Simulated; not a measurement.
# TiGaCo2, a composed functional: a self-consistent calculation at fixed positions

Program: an electronic-structure code (development build), plane waves with its own PAW datasets. The cell matches entry 1524094 of the Crystallography Open Database, at 0.999 times its volume per atom.

## Input

Lengths are in Å, energies in eV and positions fractional. Keys for the starting density, mixing and convergence are left out.

```yaml
crystal:
  lattice:
    - [0.0, 2.921215, 2.921215]
    - [2.921215, 0.0, 2.921215]
    - [2.921215, 2.921215, 0.0]
  atoms:
    - { symbol: Ti, position: [0.5, 0.5, 0.5], spin: 1.0 }
    - { symbol: Ga, position: [0.0, 0.0, 0.0], spin: 0.0 }
    - { symbol: Co, position: [0.25, 0.25, 0.25], spin: 3.0 }
    - { symbol: Co, position: [0.75, 0.75, 0.75], spin: 3.0 }
kpoints:
  mp_grid: { grid: [5, 5, 5], shift: [0, 0, 0] }
magnetization:
  spin_polarized: true
scf:
  occupations: { method: fermi_dirac }
hamiltonian:
  pseudopotentials: { kind: paw }
  xc: { preset: r2scan0, exx: 0.158 }
basis:
  ecutwfc: 500
```

## Result

- Free energy: -16554.2335 eV per cell, -4138.5584 eV per atom (its zero depends on the PAW datasets)
- Energy extrapolated to zero smearing: -16554.2181 eV per cell
- Valence electrons: 59
- k-points at the start of the run: 10
- Spin: collinear
- Total spin moment of the cell: about 1.4 μB

Electrons near each atom are the smooth valence density's integral over a sphere (radii in Å: Ti 1.40, Ga 1.40, Co 1.39). The spheres may overlap, only waves up to 11 Å⁻¹ are summed, and the values aren't ionic charges. The spin moments are the program's own, from other spheres that don't overlap.

| Atom | Electrons | Spin moment, μB |
|---|---|---|
| Ti 1 | 11.34 | -0.72 |
| Ga 2 | 12.67 | -0.03 |
| Co 3 | 17.09 | 1.36 |
| Co 4 | 17.09 | 1.36 |

Long-wave Fourier components of the smooth valence density, as its integral over the cell times exp(-iG·r), in electrons:

| h k l | d, Å | Re | Im |
|---|---|---|---|
| 0 0 1 | 3.373 | 1.77 | 0.00 |
| 0 1 0 | 3.373 | 1.77 | 0.00 |
| 1 0 0 | 3.373 | 1.77 | 0.00 |
| 1 1 1 | 3.373 | 1.77 | 0.00 |
| 0 1 1 | 2.921 | -8.87 | 0.00 |
| 1 0 1 | 2.921 | -8.87 | 0.00 |
| 1 1 0 | 2.921 | -8.87 | 0.00 |
| 1 2 1 | 2.066 | 31.7 | 0.00 |
| 2 1 1 | 2.066 | 31.7 | 0.00 |
| 0 1 -1 | 2.066 | 31.7 | 0.00 |
| 1 0 -1 | 2.066 | 31.7 | 0.00 |
| 1 1 2 | 2.066 | 31.7 | 0.00 |
| 1 -1 0 | 2.066 | 31.7 | 0.00 |
| 0 1 2 | 1.762 | 2.28 | 0.00 |

This state isn't known to be the ground state.
